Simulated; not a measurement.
# Cl4Bi2Cu2Na2, PBEsol: a self-consistent calculation at fixed positions

Program: an electronic-structure code (development build), plane waves with its own PAW datasets. The cell is a known structure type with other elements put in, at an estimated volume. It was generated, and needn't be a real material.

## Input

Lengths are in Å, energies in eV and positions fractional. Keys for the starting density, mixing and convergence are left out.

```yaml
crystal:
  lattice:
    - [3.897236, 0.0, 0.0]
    - [1.948618, -6.728645, 0.0]
    - [0.0, 0.0, -8.660088]
  atoms:
    - { symbol: Cl, position: [0.34378, 0.31244, 0.43785] }
    - { symbol: Cl, position: [0.65622, 0.68756, 0.93785] }
    - { symbol: Cl, position: [0.65622, 0.68756, 0.56215] }
    - { symbol: Cl, position: [0.34378, 0.31244, 0.06215] }
    - { symbol: Bi, position: [0.29152, 0.41696, 0.75] }
    - { symbol: Bi, position: [0.70848, 0.58304, 0.25] }
    - { symbol: Cu, position: [0.0, 0.0, 0.5] }
    - { symbol: Cu, position: [0.0, 0.0, 0.0] }
    - { symbol: Na, position: [0.91903, 0.16194, 0.75] }
    - { symbol: Na, position: [0.08097, 0.83806, 0.25] }
kpoints:
  mp_grid: { grid: [5, 3, 2], shift: [0.5, 0.5, 0.0] }
magnetization:
  spin_polarized: false
scf:
  occupations: { method: gaussian, width: 0.2007 }
  lower_state_search: "off"
hamiltonian:
  pseudopotentials: { kind: paw }
  xc: pbesol
total_charge: -2
basis:
  ecutwfc: 420
```

## Result

- Free energy: -44837.6793 eV per cell, -4483.7679 eV per atom (its zero depends on the PAW datasets)
- Energy extrapolated to zero smearing: -44837.6120 eV per cell
- Valence electrons: 116
- k-points at the start of the run: 16
- Spin: not polarised

Electrons near each atom are the smooth valence density's integral over a sphere (radii in Å: Cl 1.28, Bi 1.40, Cu 1.40, Na 1.40). The spheres may overlap, only waves up to 11 Å⁻¹ are summed, and the values aren't ionic charges.

| Atom | Electrons |
|---|---|
| Cl 1 | 6.21 |
| Cl 2 | 6.21 |
| Cl 3 | 6.21 |
| Cl 4 | 6.21 |
| Bi 5 | 12.91 |
| Bi 6 | 12.91 |
| Cu 7 | 18.28 |
| Cu 8 | 18.28 |
| Na 9 | 8.79 |
| Na 10 | 8.79 |

Long-wave Fourier components of the smooth valence density, as its integral over the cell times exp(-iG·r), in electrons:

| h k l | d, Å | Re | Im |
|---|---|---|---|
| 0 1 0 | 6.729 | 12.8 | 0.00 |
| 0 1 1 | 5.313 | 17.4 | 0.00 |
| 0 1 -1 | 5.313 | -17.4 | 0.00 |
| 0 0 2 | 4.330 | 10.9 | 0.00 |
| 1 0 0 | 3.743 | 29.3 | 0.00 |
| 1 1 0 | 3.743 | 29.3 | 0.00 |
| 0 1 2 | 3.641 | 35.7 | 0.00 |
| 0 1 -2 | 3.641 | 35.7 | 0.00 |
| 1 0 1 | 3.436 | 5.28 | 0.00 |
| 1 0 -1 | 3.436 | -5.28 | 0.00 |
| 1 1 1 | 3.436 | -5.27 | 0.00 |
| 1 1 -1 | 3.436 | 5.27 | 0.00 |
| 0 2 0 | 3.364 | 21.7 | 0.00 |
| 0 2 1 | 3.136 | 1.92 | 0.00 |

This state isn't known to be the ground state.
